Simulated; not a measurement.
# Mn2AsO3, HSE06: a self-consistent calculation at fixed positions

Program: an electronic-structure code (development build), plane waves with its own PAW datasets. The cell is a known structure type with other elements put in, at an estimated volume. It was generated, and needn't be a real material.

## Input

Lengths are in Å, energies in eV and positions fractional. Keys for the starting density, mixing and convergence are left out.

```yaml
crystal:
  lattice:
    - [2.721842, 4.714367, 0.0]
    - [-2.721842, 4.714367, 0.0]
    - [0.0, 0.0, 3.660496]
  atoms:
    - { symbol: Mn, position: [0.3333, 0.3334, 0.5], spin: 4.5 }
    - { symbol: Mn, position: [0.6666, 0.6667, 0.5], spin: 4.5 }
    - { symbol: As, position: [0.0, 0.0, 0.0] }
    - { symbol: O, position: [0.5, 0.5, 0.0] }
    - { symbol: O, position: [0.5, 0.0, 0.0] }
    - { symbol: O, position: [0.0, 0.5, 0.0] }
kpoints:
  mp_grid: { grid: [4, 4, 5], shift: [0, 0, 0] }
magnetization:
  spin_polarized: true
scf:
  occupations: { method: fermi_dirac, width: 0.0103 }
hamiltonian:
  pseudopotentials: { kind: paw }
  xc: hse06
basis:
  ecutwfc: 420
```

## Result

- Free energy: -14349.4083 eV per cell, -2391.5680 eV per atom (its zero depends on the PAW datasets)
- Energy extrapolated to zero smearing: -14349.4078 eV per cell
- Valence electrons: 63
- k-points at the start of the run: 21
- Spin: collinear
- Total spin moment of the cell: about 9.2 μB

Electrons near each atom are the smooth valence density's integral over a sphere (radii in Å: Mn 1.40, As 1.40, O 0.95). The spheres may overlap, only waves up to 11 Å⁻¹ are summed, and the values aren't ionic charges. The spin moments are the program's own, from other spheres that don't overlap.

| Atom | Electrons | Spin moment, μB |
|---|---|---|
| Mn 1 | 13.60 | 4.44 |
| Mn 2 | 13.60 | 4.44 |
| As 3 | 13.21 | -0.27 |
| O 4 | 5.48 | -0.01 |
| O 5 | 5.49 | -0.01 |
| O 6 | 5.49 | -0.01 |

Long-wave Fourier components of the smooth valence density, as its integral over the cell times exp(-iG·r), in electrons:

| h k l | d, Å | Re | Im |
|---|---|---|---|
| 0 1 0 | 4.714 | -5.68 | 0.00 |
| 1 0 0 | 4.714 | -5.68 | 0.00 |
| 1 1 0 | 4.714 | -5.67 | 0.00 |
| 0 0 1 | 3.660 | 3.49 | 0.00 |
| 0 1 1 | 2.891 | 15.2 | 0.00 |
| 0 1 -1 | 2.891 | 15.2 | 0.00 |
| 1 0 1 | 2.891 | 15.2 | 0.00 |
| 1 0 -1 | 2.891 | 15.2 | 0.00 |
| 1 1 1 | 2.891 | 15.2 | 0.00 |
| 1 1 -1 | 2.891 | 15.2 | 0.00 |
| 1 -1 0 | 2.722 | 24.6 | 0.01 |
| 1 2 0 | 2.722 | 24.6 | -0.01 |
| 2 1 0 | 2.722 | 24.6 | 0.01 |
| 0 2 0 | 2.357 | 10.5 | 0.01 |

This state isn't known to be the ground state.
